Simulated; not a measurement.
# Hg8O4Cl4, PBEsol: a self-consistent calculation at fixed positions

Program: an electronic-structure code (development build), plane waves with its own PAW datasets. The cell is a slab in vacuum. It was generated, and needn't be a real material.

## Input

Lengths are in Å, energies in eV and positions fractional. Keys for the starting density, mixing and convergence are left out.

```yaml
crystal:
  lattice:
    - [5.801915, 0.0, 0.0]
    - [-2.506927, 6.123825, 0.0]
    - [0.0, 0.0, 23.32135588]
  atoms:
    - { symbol: Hg, position: [0.462675, 0.404557, 0.4275647] }
    - { symbol: Hg, position: [0.891853, 0.272662, 0.6132931] }
    - { symbol: Hg, position: [0.48898, 0.796722, 0.51848576] }
    - { symbol: Hg, position: [0.395607, 0.984746, 0.32415331] }
    - { symbol: O, position: [0.611941, 0.926315, 0.60027805] }
    - { symbol: O, position: [0.503475, 0.719948, 0.44240456] }
    - { symbol: O, position: [0.156867, 0.566945, 0.62982871] }
    - { symbol: O, position: [0.384434, 0.078385, 0.412896] }
    - { symbol: Cl, position: [0.327726, 0.075336, 0.6758467] }
    - { symbol: Cl, position: [0.063563, 0.560908, 0.36456776] }
    - { symbol: Cl, position: [0.41665, 0.409278, 0.56074561] }
    - { symbol: Cl, position: [0.833117, 0.226647, 0.48326423] }
    - { symbol: Hg, position: [0.137379, 0.879855, 0.57702681] }
    - { symbol: Hg, position: [0.077644, 0.787071, 0.46239433] }
    - { symbol: Hg, position: [0.621513, 0.631211, 0.65631898] }
    - { symbol: Hg, position: [0.802293, 0.022618, 0.39042575] }
kpoints:
  mp_grid: { grid: [4, 3, 1], shift: [0.5, 0.0, 0.0] }
magnetization:
  spin_polarized: false
scf:
  occupations: { method: fermi_dirac }
hamiltonian:
  pseudopotentials: { kind: paw }
  xc: pbesol
basis:
  ecutwfc: 420
```

## Result

- Free energy: -115820.3422 eV per cell, -7238.7714 eV per atom (its zero depends on the PAW datasets)
- Energy extrapolated to zero smearing: -115820.2641 eV per cell
- Valence electrons: 212
- k-points at the start of the run: 6
- Spin: not polarised

Electrons near each atom are the smooth valence density's integral over a sphere (radii in Å: Hg 1.40, O 0.95, Cl 1.28). The spheres may overlap, only waves up to 11 Å⁻¹ are summed, and the values aren't ionic charges.

| Atom | Electrons |
|---|---|
| Hg 1 | 18.63 |
| Hg 2 | 18.53 |
| Hg 3 | 19.05 |
| Hg 4 | 18.50 |
| O 5 | 5.47 |
| O 6 | 5.69 |
| O 7 | 5.43 |
| O 8 | 5.52 |
| Cl 9 | 6.06 |
| Cl 10 | 6.10 |
| Cl 11 | 6.16 |
| Cl 12 | 6.16 |
| Hg 13 | 18.48 |
| Hg 14 | 18.51 |
| Hg 15 | 18.31 |
| Hg 16 | 18.47 |

Long-wave Fourier components of the smooth valence density, as its integral over the cell times exp(-iG·r), in electrons:

| h k l | d, Å | Re | Im |
|---|---|---|---|
| 0 0 1 | 23.321 | -165 | 2.83 |
| 0 0 2 | 11.661 | 61.4 | -3.12 |
| 0 0 3 | 7.774 | 24.5 | -1.88 |
| 0 1 0 | 6.124 | 27.4 | 28.8 |
| 0 1 1 | 5.923 | -23.9 | -47.6 |
| 0 1 -1 | 5.923 | -13.5 | -3.56 |
| 0 0 4 | 5.830 | -49.1 | 12.2 |
| 0 1 2 | 5.422 | 9.65 | 40.2 |
| 0 1 -2 | 5.422 | -5.31 | -1.07 |
| 1 0 0 | 5.369 | -24.6 | -7.70 |
| 1 0 1 | 5.232 | 6.09 | 15.5 |
| 1 0 -1 | 5.232 | 24.3 | -3.00 |
| 1 -1 0 | 5.109 | -14.1 | 2.55 |
| 1 -1 1 | 4.991 | 2.54 | 7.21 |

This state isn't known to be the ground state.
